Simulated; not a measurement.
# Nb2P2S2, PBE: a self-consistent calculation at fixed positions

Program: an electronic-structure code (development build), plane waves with its own PAW datasets. The cell is a known structure type with other elements put in, then strained and with its atoms displaced. It was generated, and needn't be a real material.

## Input

Lengths are in Å, energies in eV and positions fractional. Keys for the starting density, mixing and convergence are left out.

```yaml
crystal:
  lattice:
    - [-0.011099, -0.038943, 4.788593]
    - [3.394112, 0.035856, -0.00797]
    - [1.766458, 6.124767, -2.448081]
  atoms:
    - { symbol: Nb, position: [0.627111, 0.832151, 0.252258] }
    - { symbol: Nb, position: [0.353769, 0.117248, 0.764557] }
    - { symbol: P, position: [0.213446, 0.486837, 0.024545] }
    - { symbol: P, position: [0.725299, 0.504879, 0.00099] }
    - { symbol: S, position: [0.277136, 0.755222, 0.4532] }
    - { symbol: S, position: [0.761823, 0.218991, 0.569481] }
kpoints:
  mp_grid: { grid: [4, 6, 3], shift: [0.0, 0.0, 0.0] }
magnetization:
  spin_polarized: false
scf:
  occupations: { method: fermi_dirac }
  lower_state_search: "off"
hamiltonian:
  pseudopotentials: { kind: paw }
  xc: pbe
basis:
  ecutwfc: 420
```

## Result

- Free energy: -12424.3116 eV per cell, -2070.7186 eV per atom (its zero depends on the PAW datasets)
- Energy extrapolated to zero smearing: -12424.2595 eV per cell
- Valence electrons: 48
- k-points at the start of the run: 38
- Spin: not polarised

Electrons near each atom are the smooth valence density's integral over a sphere (radii in Å: Nb 1.40, P 1.39, S 1.32). The spheres may overlap, only waves up to 11 Å⁻¹ are summed, and the values aren't ionic charges.

| Atom | Electrons |
|---|---|
| Nb 1 | 11.50 |
| Nb 2 | 11.43 |
| P 3 | 4.79 |
| P 4 | 4.99 |
| S 5 | 5.45 |
| S 6 | 5.45 |

Long-wave Fourier components of the smooth valence density, as its integral over the cell times exp(-iG·r), in electrons:

| h k l | d, Å | Re | Im |
|---|---|---|---|
| 0 0 1 | 6.086 | -0.55 | -0.02 |
| 1 0 -1 | 4.481 | -10.7 | -1.65 |
| 1 0 0 | 4.431 | -12.4 | -0.66 |
| 0 1 1 | 3.287 | 9.17 | 1.53 |
| 0 1 0 | 3.251 | 5.59 | 1.43 |
| 1 0 -2 | 3.120 | 4.85 | 1.52 |
| 1 0 1 | 3.071 | 8.13 | 0.41 |
| 0 0 2 | 3.043 | -6.02 | 0.30 |
| 1 -1 -1 | 2.774 | -7.85 | -0.05 |
| 1 1 0 | 2.763 | -7.77 | -2.96 |
| 0 1 2 | 2.630 | -11.1 | 0.13 |
| 0 1 -1 | 2.576 | -12.2 | -2.26 |
| 1 -1 -2 | 2.550 | -6.04 | 0.09 |
| 1 1 1 | 2.523 | -4.45 | 0.24 |

This state isn't known to be the ground state.
